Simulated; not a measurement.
# K2Zn2Sb2, r2SCAN: a self-consistent calculation at fixed positions

Program: an electronic-structure code (development build), plane waves with its own PAW datasets. The cell is strained, with displaced atoms. It was generated, and needn't be a real material.

## Input

Lengths are in Å, energies in eV and positions fractional. Keys for the starting density, mixing and convergence are left out.

```yaml
crystal:
  lattice:
    - [4.595891, 0.043165, 0.078868]
    - [-2.260564, 4.092048, -0.040407]
    - [0.182403, -0.002598, 10.306143]
  atoms:
    - { symbol: K, position: [0.007432, 0.003295, 0.999329] }
    - { symbol: K, position: [0.004491, 0.007356, 0.502132] }
    - { symbol: Zn, position: [0.333281, 0.671155, 0.751045] }
    - { symbol: Zn, position: [0.669456, 0.330967, 0.246171] }
    - { symbol: Sb, position: [0.339317, 0.667641, 0.242438] }
    - { symbol: Sb, position: [0.662263, 0.31829, 0.750219] }
kpoints:
  mp_grid: { grid: [5, 5, 2], shift: [0.5, 0.5, 0.5] }
magnetization:
  spin_polarized: false
scf:
  occupations: { method: fermi_dirac }
  lower_state_search: "off"
hamiltonian:
  pseudopotentials: { kind: paw }
  xc: r2scan
basis:
  ecutwfc: 500
```

## Result

- Free energy: -22737.5446 eV per cell, -3789.5908 eV per atom (its zero depends on the PAW datasets)
- Energy extrapolated to zero smearing: -22737.5445 eV per cell
- Valence electrons: 72
- k-points at the start of the run: 25
- Spin: not polarised

Electrons near each atom are the smooth valence density's integral over a sphere (radii in Å: K 1.40, Zn 1.40, Sb 1.40). The spheres may overlap, only waves up to 11 Å⁻¹ are summed, and the values aren't ionic charges.

| Atom | Electrons |
|---|---|
| K 1 | 7.85 |
| K 2 | 7.85 |
| Zn 3 | 11.11 |
| Zn 4 | 11.11 |
| Sb 5 | 13.17 |
| Sb 6 | 13.17 |

Long-wave Fourier components of the smooth valence density, as the integral over the cell of the density times exp(-iG·r), in electrons:

| h k l | d, Å | Re | Im |
|---|---|---|---|
| 0 0 1 | 10.302 | 1.06 | 0.16 |
| 0 0 2 | 5.151 | -31.3 | -1.63 |
| 0 1 0 | 4.113 | -6.90 | -0.82 |
| 1 0 0 | 4.042 | -8.67 | -0.33 |
| 1 -1 0 | 3.979 | -8.95 | 0.53 |
| 0 1 -1 | 3.821 | -2.84 | -0.61 |
| 0 1 1 | 3.819 | 2.05 | 1.48 |
| 1 0 1 | 3.802 | -2.10 | -0.34 |
| 1 -1 1 | 3.751 | 1.73 | -0.73 |
| 1 0 -1 | 3.725 | 1.14 | -0.42 |
| 1 -1 -1 | 3.674 | -2.38 | 0.77 |
| 0 0 3 | 3.434 | -2.24 | 0.18 |
| 1 0 2 | 3.228 | 29.0 | -0.04 |
| 0 1 -2 | 3.216 | 27.3 | -0.49 |

This state isn't known to be the ground state.
